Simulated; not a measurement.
# Ag2Hg2As2S6, r2SCAN: a self-consistent calculation at fixed positions

Program: an electronic-structure code (development build), plane waves with its own PAW datasets. The cell is a known structure type with other elements put in, at an estimated volume, with no exact symmetry. It was generated, and needn't be a real material.

## Input

Lengths are in Å, energies in eV and positions fractional. Keys for the starting density, mixing and convergence are left out.

```yaml
crystal:
  lattice:
    - [-8.11712119, -0.19662359, 0.03480644]
    - [-1.63948805, -5.6096639, 2.86808465]
    - [-1.35251196, 5.63240457, 3.04556218]
  atoms:
    - { symbol: Ag, position: [0.729546, 0.008949, 0.05731] }
    - { symbol: Ag, position: [0.249994, 0.040687, 0.014951] }
    - { symbol: Hg, position: [0.211967, 0.688488, 0.306205] }
    - { symbol: Hg, position: [0.674712, 0.379304, 0.717429] }
    - { symbol: As, position: [0.73324, 0.653042, 0.341998] }
    - { symbol: As, position: [0.197929, 0.368965, 0.686736] }
    - { symbol: S, position: [0.591134, 0.412514, 0.410757] }
    - { symbol: S, position: [0.090807, 0.422242, 0.398691] }
    - { symbol: S, position: [0.007263, 0.189066, 0.754594] }
    - { symbol: S, position: [0.500325, 0.782882, 0.208438] }
    - { symbol: S, position: [0.571935, 0.038199, 0.770943] }
    - { symbol: S, position: [0.0655, 0.767035, 0.007866] }
kpoints:
  mp_grid: { grid: [3, 4, 4], shift: [0.0, 0.0, 0.0] }
magnetization:
  spin_polarized: false
scf:
  occupations: { method: fermi_dirac }
  lower_state_search: "off"
hamiltonian:
  pseudopotentials: { kind: paw }
  xc: r2scan
basis:
  ecutwfc: 500
```

## Result

- Free energy: -58028.6651 eV per cell, -4835.7221 eV per atom (its zero depends on the PAW datasets)
- Energy extrapolated to zero smearing: -58028.6650 eV per cell
- Valence electrons: 144
- k-points at the start of the run: 26
- Spin: not polarised

Electrons near each atom are the smooth valence density's integral over a sphere (radii in Å: Ag 1.40, Hg 1.40, As 1.40, S 1.32). The spheres may overlap, only waves up to 11 Å⁻¹ are summed, and the values aren't ionic charges.

| Atom | Electrons |
|---|---|
| Ag 1 | 18.15 |
| Ag 2 | 18.07 |
| Hg 3 | 18.53 |
| Hg 4 | 18.60 |
| As 5 | 13.88 |
| As 6 | 14.18 |
| S 7 | 5.53 |
| S 8 | 5.45 |
| S 9 | 5.27 |
| S 10 | 5.28 |
| S 11 | 5.27 |
| S 12 | 5.45 |

Long-wave Fourier components of the smooth valence density, as the integral over the cell of the density times exp(-iG·r), in electrons:

| h k l | d, Å | Re | Im |
|---|---|---|---|
| 1 0 0 | 7.218 | -3.18 | -1.01 |
| 0 1 -1 | 5.614 | 1.04 | 4.61 |
| 1 1 0 | 5.426 | 2.21 | -0.05 |
| 1 0 1 | 5.350 | -5.98 | -3.56 |
| 0 0 1 | 5.292 | 9.41 | -6.18 |
| 0 1 0 | 5.154 | -2.58 | -0.87 |
| 1 1 -1 | 4.563 | -6.39 | 2.43 |
| 1 -1 1 | 4.310 | 3.28 | 4.54 |
| 2 1 0 | 3.816 | -9.39 | 12.5 |
| 2 0 1 | 3.712 | -2.81 | 18.9 |
| 1 0 -1 | 3.655 | 4.31 | -0.50 |
| 2 0 0 | 3.609 | -54.3 | -42.2 |
| 1 -1 0 | 3.542 | -5.86 | -3.24 |
| 1 1 1 | 3.309 | 2.19 | 1.80 |

This state isn't known to be the ground state.
